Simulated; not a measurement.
# Ru2Ge2, PBE: a self-consistent calculation at fixed positions

Program: an electronic-structure code (development build), plane waves with its own PAW datasets. The cell is a known structure type with other elements put in, then strained and with its atoms displaced. It was generated, and needn't be a real material.

## Input

Lengths are in Å, energies in eV and positions fractional. Keys for the starting density, mixing and convergence are left out.

```yaml
crystal:
  lattice:
    - [1.840251, 3.191091, 0.001805]
    - [-1.841536, 3.191832, 0.001291]
    - [0.000726, 0.002529, 5.21689]
  atoms:
    - { symbol: Ru, position: [0.004258, 0.00114, 0.002847] }
    - { symbol: Ru, position: [0.989799, 0.991037, 0.493937] }
    - { symbol: Ge, position: [0.322155, 0.342994, 0.246893] }
    - { symbol: Ge, position: [0.659424, 0.670792, 0.74926] }
kpoints:
  mp_grid: { grid: [6, 6, 4], shift: [0.5, 0.5, 0.0] }
magnetization:
  spin_polarized: false
scf:
  occupations: { method: fermi_dirac }
  lower_state_search: "off"
hamiltonian:
  pseudopotentials: { kind: paw }
  xc: pbe
basis:
  ecutwfc: 420
```

## Result

- Free energy: -20347.1227 eV per cell, -5086.7807 eV per atom (its zero depends on the PAW datasets)
- Energy extrapolated to zero smearing: -20347.0637 eV per cell
- Valence electrons: 60
- k-points at the start of the run: 72
- Spin: not polarised

Electrons near each atom are the smooth valence density's integral over a sphere (radii in Å: Ru 1.40, Ge 1.40). The spheres may overlap, only waves up to 11 Å⁻¹ are summed, and the values aren't ionic charges.

| Atom | Electrons |
|---|---|
| Ru 1 | 15.49 |
| Ru 2 | 15.48 |
| Ge 3 | 13.36 |
| Ge 4 | 13.28 |

Long-wave Fourier components of the smooth valence density, as the integral over the cell of the density times exp(-iG·r), in electrons:

| h k l | d, Å | Re | Im |
|---|---|---|---|
| 0 0 1 | 5.217 | 0.19 | -0.75 |
| 1 1 0 | 3.192 | 10.4 | 0.75 |
| 0 1 0 | 3.190 | 10.1 | 0.96 |
| 1 0 0 | 3.189 | 10.6 | -0.20 |
| 1 1 1 | 2.724 | 15.8 | -1.46 |
| 0 1 1 | 2.722 | -15.6 | -0.57 |
| 1 0 1 | 2.722 | -15.8 | -2.42 |
| 1 1 -1 | 2.721 | -15.8 | -0.92 |
| 0 1 -1 | 2.721 | 15.5 | -0.93 |
| 1 0 -1 | 2.720 | 15.7 | 0.41 |
| 0 0 2 | 2.608 | -1.04 | -0.09 |
| 1 1 2 | 2.021 | 19.1 | 1.06 |
| 1 0 2 | 2.020 | 18.6 | 1.01 |
| 0 1 2 | 2.019 | 19.0 | 0.37 |

This state isn't known to be the ground state.
